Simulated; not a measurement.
# Nb2S2Ge, PBE: a self-consistent calculation at fixed positions

Program: an electronic-structure code (development build), plane waves with its own PAW datasets. The cell is a known structure type with other elements put in, then strained and with its atoms displaced. It was generated, and needn't be a real material.

## Input

Lengths are in Å, energies in eV and positions fractional. Keys for the starting density, mixing and convergence are left out.

```yaml
crystal:
  lattice:
    - [3.484768, -0.00042, -0.003312]
    - [-1.742748, 3.011214, 0.006348]
    - [-0.00866, 0.014167, 9.320238]
  atoms:
    - { symbol: Nb, position: [0.291883, 0.682126, 0.134008], spin: 1, spin_axis: [-0.33693, -0.71447, 0.6132] }
    - { symbol: Nb, position: [0.694657, 0.403672, 0.860025], spin: 1, spin_axis: [-0.91578, -0.29822, 0.26911] }
    - { symbol: S, position: [0.389715, 0.684974, 0.639566] }
    - { symbol: S, position: [0.676099, 0.313843, 0.304521] }
    - { symbol: Ge, position: [0.973604, 0.983065, 0.004038] }
kpoints:
  mp_grid: { grid: [6, 6, 2], shift: [0.5, 0.5, 0.0] }
magnetization:
  noncollinear: true
  spin_orbit: false
scf:
  occupations: { method: gaussian, width: 0.1216 }
hamiltonian:
  pseudopotentials: { kind: paw }
  xc: pbe
basis:
  ecutwfc: 420
```

## Result

- Free energy: -15203.2983 eV per cell, -3040.6597 eV per atom (its zero depends on the PAW datasets)
- Energy extrapolated to zero smearing: -15203.2917 eV per cell
- Valence electrons: 52
- k-points at the start of the run: 36
- Spin: spinor wavefunctions, with every site's spin moment under 0.01 μB

Electrons near each atom are the smooth valence density's integral over a sphere (radii in Å: Nb 1.40, S 1.32, Ge 1.40). The spheres may overlap, only waves up to 11 Å⁻¹ are summed, and the values aren't ionic charges.

| Atom | Electrons |
|---|---|
| Nb 1 | 11.76 |
| Nb 2 | 11.47 |
| S 3 | 5.00 |
| S 4 | 5.30 |
| Ge 5 | 14.38 |

Long-wave Fourier components of the smooth valence density, as its integral over the cell times exp(-iG·r), in electrons:

| h k l | d, Å | Re | Im |
|---|---|---|---|
| 0 0 1 | 9.320 | 23.6 | -0.99 |
| 0 0 2 | 4.660 | 4.91 | -2.24 |
| 0 0 3 | 3.107 | 2.89 | 1.35 |
| 1 -1 0 | 3.017 | 0.33 | -1.20 |
| 1 0 0 | 3.016 | 2.42 | 2.12 |
| 0 1 0 | 3.011 | -0.73 | 3.36 |
| 1 -1 -1 | 2.873 | 1.69 | -4.73 |
| 1 0 -1 | 2.869 | 14.4 | 2.59 |
| 1 0 1 | 2.869 | 2.32 | 0.47 |
| 0 1 1 | 2.868 | 8.55 | -0.16 |
| 1 -1 1 | 2.867 | 10.3 | 1.69 |
| 0 1 -1 | 2.863 | 1.75 | 4.12 |
| 1 -1 -2 | 2.536 | -0.77 | -0.38 |
| 0 1 2 | 2.533 | 21.0 | -0.40 |

This state isn't known to be the ground state.
